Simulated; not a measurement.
# Bi2Ag2K4Br, r2SCANh: a self-consistent calculation at fixed positions

Program: an electronic-structure code (development build), plane waves with its own PAW datasets. The cell is a crystal's, with a point defect. It was generated, and needn't be a real material.

## Input

Lengths are in Å, energies in eV and positions fractional. Keys for the starting density, mixing and convergence are left out.

```yaml
crystal:
  lattice:
    - [5.558114, 4.386898, 0.058141]
    - [5.518918, -4.337506, -0.035827]
    - [-0.013376, -0.070981, -6.574707]
  atoms:
    - { symbol: Bi, position: [0.234967, 0.773554, 0.71353] }
    - { symbol: Bi, position: [0.760433, 0.235831, 0.250067] }
    - { symbol: Ag, position: [0.495738, 0.508671, 0.992206] }
    - { symbol: Ag, position: [0.507684, 0.497049, 0.506665] }
    - { symbol: K, position: [0.673394, 0.968311, 0.737879] }
    - { symbol: K, position: [0.325833, 0.040953, 0.242353] }
    - { symbol: K, position: [0.981573, 0.673623, 0.302854] }
    - { symbol: K, position: [0.999412, 0.303516, 0.753711] }
    - { symbol: Br, position: [0.030005, 0.887817, 0.932458] }
kpoints:
  mp_grid: { grid: [2, 2, 2], shift: [0, 0, 0] }
magnetization:
  spin_polarized: false
scf:
  occupations: { method: fermi_dirac, width: 0.079 }
hamiltonian:
  pseudopotentials: { kind: paw }
  xc: r2scanh
total_charge: -2
basis:
  ecutwfc: 500
```

## Result

The hybrid ran on the mesh above. Its free energy and density were then corrected to a 3×3×3 mesh, by adding the change that an r2SCAN run showed between the two meshes.

- Free energy: -48973.8190 eV per cell, -5441.5354 eV per atom (its zero depends on the PAW datasets)
- Valence electrons: 113
- k-points at the start of the run: 8
- Spin: not polarised

Electrons near each atom are the smooth valence density's integral over a sphere (radii in Å: Bi 1.40, Ag 1.40, K 1.40, Br 1.40). The spheres may overlap, only waves up to 11 Å⁻¹ are summed, and the values aren't ionic charges.

| Atom | Electrons |
|---|---|
| Bi 1 | 13.46 |
| Bi 2 | 12.99 |
| Ag 3 | 18.02 |
| Ag 4 | 18.07 |
| K 5 | 7.91 |
| K 6 | 7.86 |
| K 7 | 7.89 |
| K 8 | 7.87 |
| Br 9 | 6.83 |

Long-wave Fourier components of the smooth valence density, as its integral over the cell times exp(-iG·r), in electrons:

| h k l | d, Å | Re | Im |
|---|---|---|---|
| 1 0 0 | 6.883 | -18.9 | 0.32 |
| 0 1 0 | 6.824 | -18.5 | 3.37 |
| 0 0 1 | 6.574 | -0.26 | 3.87 |
| 1 1 0 | 5.538 | 47.0 | 0.69 |
| 1 0 -1 | 4.801 | -9.49 | -1.55 |
| 0 1 1 | 4.769 | -10.9 | 0.61 |
| 1 0 1 | 4.708 | 13.7 | 0.64 |
| 0 1 -1 | 4.700 | 18.3 | -2.32 |
| 1 -1 0 | 4.361 | 4.87 | -4.18 |
| 1 1 -1 | 4.244 | 0.97 | -4.38 |
| 1 1 1 | 4.227 | 3.63 | 3.95 |
| 1 -1 -1 | 3.671 | 21.9 | -1.11 |
| 1 -1 1 | 3.599 | -11.7 | 3.66 |
| 2 0 0 | 3.441 | 17.6 | -1.06 |

This state isn't known to be the ground state.
